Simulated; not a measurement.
# BaHo2NiZn5, PBE +U: a self-consistent calculation at fixed positions

Program: an electronic-structure code (development build), plane waves with its own PAW datasets. The cell is a known structure type with other elements put in, at an estimated volume. It was generated, and needn't be a real material.

## Input

Lengths are in Å, energies in eV and positions fractional. Keys for the starting density, mixing and convergence are left out.

```yaml
crystal:
  lattice:
    - [0.0, 6.18548614, 0.0]
    - [4.04384385, 0.0, 0.0]
    - [2.02192193, 3.09274357, -6.09358796]
  atoms:
    - { symbol: Ba, position: [0.0, 0.0, 0.0] }
    - { symbol: Ho, position: [0.7032, 0.2032, 0.5936] }
    - { symbol: Ho, position: [0.2968, 0.7968, 0.4064] }
    - { symbol: Ni, position: [0.5, 0.5, 0.0] }
    - { symbol: Zn, position: [0.112, 0.352, 0.296] }
    - { symbol: Zn, position: [0.592, 0.352, 0.296] }
    - { symbol: Zn, position: [0.888, 0.648, 0.704] }
    - { symbol: Zn, position: [0.408, 0.648, 0.704] }
    - { symbol: Zn, position: [0.5, 0.0, 0.0] }
kpoints:
  mp_grid: { grid: [3, 5, 3], shift: [0.0, 0.5, 0.0] }
magnetization:
  spin_polarized: true
scf:
  occupations: { method: fermi_dirac }
hamiltonian:
  pseudopotentials: { kind: paw }
  xc: pbe
  hubbard:
    projectors: all-electron-ortho-atomic
    sites:
      - { species: Ho, l: f, u_eff: 5.51 }
      - { species: Ni, l: d, u_eff: 4.58 }
basis:
  ecutwfc: 420
```

## Result

- Free energy: -51013.8216 eV per cell, -5668.2024 eV per atom (its zero depends on the PAW datasets)
- Energy extrapolated to zero smearing: -51013.7173 eV per cell
- Valence electrons: 130
- k-points at the start of the run: 23 (the crystal's symmetry wasn't imposed)
- Spin: collinear
- Total spin moment of the cell: about 8.8 μB

Electrons near each atom are the smooth valence density's integral over a sphere (radii in Å: Ba 1.40, Ho 1.40, Ni 1.38, Zn 1.40). The spheres may overlap, only waves up to 11 Å⁻¹ are summed, and the values aren't ionic charges. The spin moments are the program's own, from other spheres that don't overlap.

| Atom | Electrons | Spin moment, μB |
|---|---|---|
| Ba 1 | 7.56 | 0.02 |
| Ho 2 | 19.38 | 4.05 |
| Ho 3 | 19.38 | 4.05 |
| Ni 4 | 18.63 | 0.01 |
| Zn 5 | 11.72 | 0.02 |
| Zn 6 | 11.72 | 0.02 |
| Zn 7 | 11.72 | 0.02 |
| Zn 8 | 11.72 | 0.02 |
| Zn 9 | 12.45 | 0.01 |

Long-wave Fourier components of the smooth valence density, as its integral over the cell times exp(-iG·r), in electrons:

| h k l | d, Å | Re | Im |
|---|---|---|---|
| 0 0 1 | 6.094 | -8.11 | 0.00 |
| 1 0 1 | 5.516 | -32.1 | 0.00 |
| 1 0 0 | 5.516 | -32.1 | 0.00 |
| 0 1 1 | 3.838 | -14.3 | 0.00 |
| 0 1 0 | 3.838 | -14.3 | 0.00 |
| 1 0 2 | 3.396 | 5.18 | 0.00 |
| 1 0 -1 | 3.396 | 5.18 | 0.00 |
| 1 1 1 | 3.385 | -17.0 | 0.00 |
| 1 -1 0 | 3.385 | -17.0 | 0.00 |
| 2 0 1 | 3.093 | 19.5 | 0.00 |
| 0 0 2 | 3.047 | 7.88 | 0.00 |
| 1 1 2 | 2.959 | 30.1 | 0.00 |
| 1 -1 1 | 2.959 | 30.1 | 0.00 |
| 1 -1 -1 | 2.959 | 30.1 | 0.00 |

This state isn't known to be the ground state. An open f shell has many self-consistent states, and a run often ends in a higher one.
